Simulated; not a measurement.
# W2Rh6, PBE: a self-consistent calculation at fixed positions

Program: an electronic-structure code (development build), plane waves with its own PAW datasets. The cell is strained, with displaced atoms. It was generated, and needn't be a real material.

## Input

Lengths are in Å, energies in eV and positions fractional. Keys for the starting density, mixing and convergence are left out.

```yaml
crystal:
  lattice:
    - [5.444827, 0.097672, 0.09607]
    - [-2.637827, 4.668586, -0.048098]
    - [0.076637, -5.8e-05, 4.207302]
  atoms:
    - { symbol: W, position: [0.308158, 0.630628, 0.238593] }
    - { symbol: W, position: [0.746363, 0.346516, 0.718008] }
    - { symbol: Rh, position: [0.848339, 0.713689, 0.249916] }
    - { symbol: Rh, position: [0.131265, 0.800629, 0.665519] }
    - { symbol: Rh, position: [0.33385, 0.158942, 0.328247] }
    - { symbol: Rh, position: [0.189373, 0.345978, 0.78141] }
    - { symbol: Rh, position: [0.830146, 0.181162, 0.238122] }
    - { symbol: Rh, position: [0.660183, 0.835946, 0.806016] }
kpoints:
  mp_grid: { grid: [4, 4, 4], shift: [0.5, 0.0, 0.5] }
magnetization:
  spin_polarized: false
scf:
  occupations: { method: methfessel_paxton, width: 0.0404 }
  lower_state_search: "off"
hamiltonian:
  pseudopotentials: { kind: paw }
  xc: pbe
basis:
  ecutwfc: 420
```

## Result

- Free energy: -59182.8753 eV per cell, -7397.8594 eV per atom (its zero depends on the PAW datasets)
- Energy extrapolated to zero smearing: -59182.8751 eV per cell
- Valence electrons: 130
- k-points at the start of the run: 32
- Spin: not polarised

Electrons near each atom are the smooth valence density's integral over a sphere (radii in Å: W 1.40, Rh 1.40). The spheres may overlap, only waves up to 11 Å⁻¹ are summed, and the values aren't ionic charges.

| Atom | Electrons |
|---|---|
| W 1 | 12.93 |
| W 2 | 13.01 |
| Rh 3 | 16.92 |
| Rh 4 | 17.28 |
| Rh 5 | 16.89 |
| Rh 6 | 16.98 |
| Rh 7 | 17.03 |
| Rh 8 | 16.82 |

Long-wave Fourier components of the smooth valence density, as the integral over the cell of the density times exp(-iG·r), in electrons:

| h k l | d, Å | Re | Im |
|---|---|---|---|
| 1 0 0 | 4.787 | 11.0 | 0.84 |
| 0 1 0 | 4.715 | 0.61 | 1.96 |
| 1 -1 0 | 4.640 | 1.37 | 3.50 |
| 0 0 1 | 4.205 | -6.07 | -1.50 |
| 1 0 1 | 3.209 | 1.66 | 9.42 |
| 1 -1 1 | 3.165 | -3.06 | 15.1 |
| 0 1 -1 | 3.140 | 1.78 | 5.81 |
| 0 1 1 | 3.137 | -7.77 | -2.82 |
| 1 0 -1 | 3.112 | -6.11 | 7.80 |
| 1 -1 -1 | 3.069 | 10.6 | 18.5 |
| 1 1 0 | 2.765 | -8.21 | 7.54 |
| 2 -1 0 | 2.720 | -9.03 | -9.59 |
| 1 -2 0 | 2.680 | -5.78 | -9.15 |
| 2 0 0 | 2.393 | -31.4 | 3.96 |

This state isn't known to be the ground state.
